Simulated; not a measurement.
# Gd3In7P4, revPBE: a self-consistent calculation at fixed positions

Program: an electronic-structure code (development build), plane waves with its own PAW datasets. The cell is a slab in vacuum. It was generated, and needn't be a real material.

## Input

Lengths are in Å, energies in eV and positions fractional. Keys for the starting density, mixing and convergence are left out.

```yaml
crystal:
  lattice:
    - [4.245463, 0.0, 0.0]
    - [-1.990953, 8.133077, 0.0]
    - [0.0, 0.0, 24.12240186]
  atoms:
    - { symbol: Gd, position: [0.905749, 0.449673, 0.59531558] }
    - { symbol: Gd, position: [0.313471, 0.263053, 0.38242105] }
    - { symbol: Gd, position: [0.173048, 0.877767, 0.48258657] }
    - { symbol: In, position: [0.744551, 0.078879, 0.57091111] }
    - { symbol: In, position: [0.529886, 0.705985, 0.39039042] }
    - { symbol: In, position: [0.548054, 0.752535, 0.60366264] }
    - { symbol: In, position: [0.721806, 0.002257, 0.36916391] }
    - { symbol: In, position: [0.328195, 0.27365, 0.51850322] }
    - { symbol: In, position: [0.929698, 0.478843, 0.45243563] }
    - { symbol: In, position: [0.348769, 0.211537, 0.64763045] }
    - { symbol: P, position: [0.503805, 0.593577, 0.50419638] }
    - { symbol: P, position: [0.773748, 0.113173, 0.46269845] }
    - { symbol: P, position: [0.115129, 0.811276, 0.35236956] }
    - { symbol: P, position: [0.172681, 0.946305, 0.61933432] }
kpoints:
  mp_grid: { grid: [5, 3, 1], shift: [0.0, 0.5, 0.0] }
magnetization:
  spin_polarized: false
scf:
  occupations: { method: cold, width: 0.0263 }
  lower_state_search: "off"
hamiltonian:
  pseudopotentials: { kind: paw }
  xc: revpbe
efield:
  axis: 3
  dipole_correction: true
basis:
  ecutwfc: 420
```

## Result

- Free energy: -70254.6490 eV per cell, -5018.1892 eV per atom (its zero depends on the PAW datasets)
- Energy extrapolated to zero smearing: -70254.6480 eV per cell
- Valence electrons: 165
- k-points at the start of the run: 8
- Spin: not polarised

Electrons near each atom are the smooth valence density's integral over a sphere (radii in Å: Gd 1.40, In 1.40, P 1.39). The spheres may overlap, only waves up to 11 Å⁻¹ are summed, and the values aren't ionic charges.

| Atom | Electrons |
|---|---|
| Gd 1 | 15.91 |
| Gd 2 | 15.88 |
| Gd 3 | 15.90 |
| In 4 | 11.75 |
| In 5 | 11.79 |
| In 6 | 11.58 |
| In 7 | 11.84 |
| In 8 | 11.67 |
| In 9 | 11.60 |
| In 10 | 11.68 |
| P 11 | 4.55 |
| P 12 | 4.68 |
| P 13 | 4.57 |
| P 14 | 4.72 |

Long-wave Fourier components of the smooth valence density, as its integral over the cell times exp(-iG·r), in electrons:

| h k l | d, Å | Re | Im |
|---|---|---|---|
| 0 0 1 | 24.122 | -135 | -1.75 |
| 0 0 2 | 12.061 | 64.2 | 1.69 |
| 0 1 0 | 8.133 | 8.96 | -12.2 |
| 0 0 3 | 8.041 | 6.26 | 0.57 |
| 0 1 1 | 7.707 | 1.93 | 3.76 |
| 0 1 -1 | 7.707 | -12.5 | 13.9 |
| 0 1 2 | 6.743 | -10.8 | 4.89 |
| 0 1 -2 | 6.743 | 6.39 | -7.35 |
| 0 0 4 | 6.031 | -41.9 | -3.51 |
| 0 1 3 | 5.718 | 10.8 | -6.88 |
| 0 1 -3 | 5.718 | 1.30 | -2.56 |
| 0 1 4 | 4.844 | -3.75 | 0.60 |
| 0 1 -4 | 4.844 | -0.16 | 9.44 |
| 0 0 5 | 4.824 | 36.0 | 4.45 |

This state isn't known to be the ground state.
